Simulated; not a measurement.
# Co2Al4O8, PBE: a self-consistent calculation at fixed positions

Program: an electronic-structure code (development build), plane waves with its own PAW datasets. The cell is a known structure type with other elements put in, at an estimated volume. It was generated, and needn't be a real material.

## Input

Lengths are in Å, energies in eV and positions fractional. Keys for the starting density, mixing and convergence are left out.

```yaml
crystal:
  lattice:
    - [0.0, 4.034591, 4.034591]
    - [4.034591, 0.0, 4.034591]
    - [4.034591, 4.034591, 0.0]
  atoms:
    - { symbol: Co, position: [0.125, 0.125, 0.125] }
    - { symbol: Co, position: [0.875, 0.875, 0.875] }
    - { symbol: Al, position: [0.5, 0.5, 0.5] }
    - { symbol: Al, position: [0.0, 0.5, 0.5] }
    - { symbol: Al, position: [0.5, 0.5, 0.0] }
    - { symbol: Al, position: [0.5, 0.0, 0.5] }
    - { symbol: O, position: [0.2641, 0.2641, 0.2641] }
    - { symbol: O, position: [0.2923, 0.7359, 0.7359] }
    - { symbol: O, position: [0.2641, 0.2641, 0.7077] }
    - { symbol: O, position: [0.7359, 0.2923, 0.7359] }
    - { symbol: O, position: [0.7077, 0.2641, 0.2641] }
    - { symbol: O, position: [0.7359, 0.7359, 0.7359] }
    - { symbol: O, position: [0.2641, 0.7077, 0.2641] }
    - { symbol: O, position: [0.7359, 0.7359, 0.2923] }
kpoints:
  mp_grid: { grid: [4, 4, 4], shift: [0.0, 0.0, 0.0] }
magnetization:
  spin_polarized: false
scf:
  occupations: { method: fermi_dirac }
  lower_state_search: "off"
hamiltonian:
  pseudopotentials: { kind: paw }
  xc: pbe
basis:
  ecutwfc: 420
```

## Result

- Free energy: -16951.8091 eV per cell, -1210.8435 eV per atom (its zero depends on the PAW datasets)
- Energy extrapolated to zero smearing: -16951.5809 eV per cell
- Valence electrons: 94
- k-points at the start of the run: 8
- Spin: not polarised

Electrons near each atom are the smooth valence density's integral over a sphere (radii in Å: Co 1.39, Al 1.40, O 0.95). The spheres may overlap, only waves up to 11 Å⁻¹ are summed, and the values aren't ionic charges.

| Atom | Electrons |
|---|---|
| Co 1 | 16.90 |
| Co 2 | 16.90 |
| Al 3 | 3.87 |
| Al 4 | 3.87 |
| Al 5 | 3.87 |
| Al 6 | 3.87 |
| O 7 | 5.86 |
| O 8 | 5.86 |
| O 9 | 5.86 |
| O 10 | 5.86 |
| O 11 | 5.86 |
| O 12 | 5.86 |
| O 13 | 5.86 |
| O 14 | 5.86 |

Long-wave Fourier components of the smooth valence density, as its integral over the cell times exp(-iG·r), in electrons:

| h k l | d, Å | Re | Im |
|---|---|---|---|
| 0 0 1 | 4.659 | 12.2 | 0.00 |
| 0 1 0 | 4.659 | 12.2 | 0.00 |
| 1 0 0 | 4.659 | 12.2 | 0.00 |
| 1 1 1 | 4.659 | -12.2 | 0.00 |
| 0 1 -1 | 2.853 | 25.5 | 0.00 |
| 1 0 -1 | 2.853 | 25.5 | 0.00 |
| 1 1 2 | 2.853 | -25.5 | 0.00 |
| 1 2 1 | 2.853 | -25.5 | 0.00 |
| 1 -1 0 | 2.853 | 25.5 | 0.00 |
| 2 1 1 | 2.853 | -25.5 | 0.00 |
| 0 1 2 | 2.433 | -14.5 | 0.00 |
| 0 2 1 | 2.433 | -14.5 | 0.00 |
| 1 0 2 | 2.433 | -14.5 | 0.00 |
| 1 1 -1 | 2.433 | 14.5 | 0.00 |

This state isn't known to be the ground state.
